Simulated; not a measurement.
# Pd2Li4O4, PBE: a self-consistent calculation at fixed positions

Program: an electronic-structure code (development build), plane waves with its own PAW datasets. The cell is disordered. It was generated, and needn't be a real material.

## Input

Lengths are in Å, energies in eV and positions fractional. Keys for the starting density, mixing and convergence are left out.

```yaml
crystal:
  lattice:
    - [5.468885, -0.624492, 0.49939]
    - [0.895327, 4.565107, -0.320948]
    - [1.708734, 0.514332, 4.501038]
  atoms:
    - { symbol: Pd, position: [0.968578, 0.371417, 0.265805] }
    - { symbol: Pd, position: [0.327849, 0.964256, 0.256795] }
    - { symbol: Li, position: [0.582187, 0.936983, 0.675364] }
    - { symbol: Li, position: [0.843961, 0.040543, 0.962673] }
    - { symbol: Li, position: [0.008485, 0.595436, 0.701378] }
    - { symbol: Li, position: [0.556496, 0.470626, 0.150476] }
    - { symbol: O, position: [0.260232, 0.231461, 0.617459] }
    - { symbol: O, position: [0.941804, 0.836564, 0.310146] }
    - { symbol: O, position: [0.484794, 0.537401, 0.598513] }
    - { symbol: O, position: [0.351832, 0.288767, 0.896624] }
kpoints:
  mp_grid: { grid: [4, 4, 4], shift: [0.0, 0.0, 0.5] }
magnetization:
  spin_polarized: false
scf:
  occupations: { method: fermi_dirac }
  lower_state_search: "off"
hamiltonian:
  pseudopotentials: { kind: paw }
  xc: pbe
basis:
  ecutwfc: 420
```

## Result

- Free energy: -17026.2605 eV per cell, -1702.6260 eV per atom (its zero depends on the PAW datasets)
- Energy extrapolated to zero smearing: -17026.1815 eV per cell
- Valence electrons: 72
- k-points at the start of the run: 32
- Spin: not polarised

Electrons near each atom are the smooth valence density's integral over a sphere (radii in Å: Pd 1.40, Li 1.40, O 0.95). The spheres may overlap, only waves up to 11 Å⁻¹ are summed, and the values aren't ionic charges.

| Atom | Electrons |
|---|---|
| Pd 1 | 17.22 |
| Pd 2 | 17.37 |
| Li 3 | 3.13 |
| Li 4 | 2.89 |
| Li 5 | 2.91 |
| Li 6 | 3.00 |
| O 7 | 5.51 |
| O 8 | 5.52 |
| O 9 | 5.45 |
| O 10 | 5.53 |

Long-wave Fourier components of the smooth valence density, as the integral over the cell of the density times exp(-iG·r), in electrons:

| h k l | d, Å | Re | Im |
|---|---|---|---|
| 1 0 0 | 5.011 | 3.26 | -14.8 |
| 0 1 0 | 4.634 | 1.39 | -10.7 |
| 0 0 1 | 4.375 | -6.27 | -21.4 |
| 1 0 1 | 4.302 | -3.17 | -12.2 |
| 1 1 0 | 3.455 | -12.5 | -13.5 |
| 1 -1 0 | 3.351 | -2.23 | -4.76 |
| 1 1 1 | 3.341 | -19.9 | 6.55 |
| 0 1 1 | 3.326 | 3.05 | -9.80 |
| 0 1 -1 | 3.054 | 1.45 | 3.32 |
| 1 -1 1 | 2.993 | -6.57 | 17.4 |
| 1 0 -1 | 2.772 | 1.00 | 13.1 |
| 2 0 1 | 2.716 | 9.05 | -4.59 |
| 2 0 0 | 2.505 | 8.70 | 18.1 |
| 2 1 1 | 2.437 | 4.19 | 10.8 |

This state isn't known to be the ground state.
